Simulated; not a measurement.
# Au2As2Br2, PBEsol: a self-consistent calculation at fixed positions

Program: an electronic-structure code (development build), plane waves with its own PAW datasets. The cell is a known structure type with other elements put in, then strained and with its atoms displaced. It was generated, and needn't be a real material.

## Input

Lengths are in Å, energies in eV and positions fractional. Keys for the starting density, mixing and convergence are left out.

```yaml
crystal:
  lattice:
    - [4.546744, -0.00406, 0.012305]
    - [-0.00406, 4.564013, 0.01661]
    - [0.019379, 0.026158, 7.182016]
  atoms:
    - { symbol: Au, position: [0.006709, 0.976092, 0.996232] }
    - { symbol: Au, position: [0.490435, 0.494961, 0.008685] }
    - { symbol: As, position: [0.481792, 0.044611, 0.665396] }
    - { symbol: As, position: [0.997031, 0.551377, 0.346891] }
    - { symbol: Br, position: [0.531359, 0.993301, 0.220235] }
    - { symbol: Br, position: [0.995505, 0.47243, 0.775099] }
kpoints:
  mp_grid: { grid: [4, 4, 3], shift: [0.5, 0.5, 0.5] }
magnetization:
  spin_polarized: false
scf:
  occupations: { method: methfessel_paxton, width: 0.0376 }
  lower_state_search: "off"
hamiltonian:
  pseudopotentials: { kind: paw }
  xc: pbesol
basis:
  ecutwfc: 420
```

## Result

- Free energy: -41107.5038 eV per cell, -6851.2506 eV per atom (its zero depends on the PAW datasets)
- Energy extrapolated to zero smearing: -41107.5038 eV per cell
- Valence electrons: 82
- k-points at the start of the run: 24
- Spin: not polarised

Electrons near each atom are the smooth valence density's integral over a sphere (radii in Å: Au 1.40, As 1.40, Br 1.40). The spheres may overlap, only waves up to 11 Å⁻¹ are summed, and the values aren't ionic charges.

| Atom | Electrons |
|---|---|
| Au 1 | 17.68 |
| Au 2 | 17.67 |
| As 3 | 13.45 |
| As 4 | 13.46 |
| Br 5 | 6.00 |
| Br 6 | 5.98 |

Long-wave Fourier components of the smooth valence density, as its integral over the cell times exp(-iG·r), in electrons:

| h k l | d, Å | Re | Im |
|---|---|---|---|
| 0 0 1 | 7.182 | 21.7 | 0.07 |
| 0 1 0 | 4.564 | 0.05 | 1.69 |
| 1 0 0 | 4.547 | 0.18 | -1.70 |
| 0 1 1 | 3.865 | 7.07 | 12.8 |
| 1 0 1 | 3.851 | 1.06 | -11.0 |
| 0 1 -1 | 3.839 | -5.81 | -10.6 |
| 1 0 -1 | 3.832 | -2.76 | 9.59 |
| 0 0 2 | 3.591 | 10.6 | -0.29 |
| 1 -1 0 | 3.224 | -0.91 | -8.31 |
| 1 1 0 | 3.218 | -1.52 | 7.14 |
| 1 1 1 | 2.947 | 34.1 | -1.24 |
| 1 -1 -1 | 2.943 | 30.8 | 2.78 |
| 1 -1 1 | 2.940 | 32.5 | 1.50 |
| 1 1 -1 | 2.927 | 30.0 | 0.79 |

This state isn't known to be the ground state.
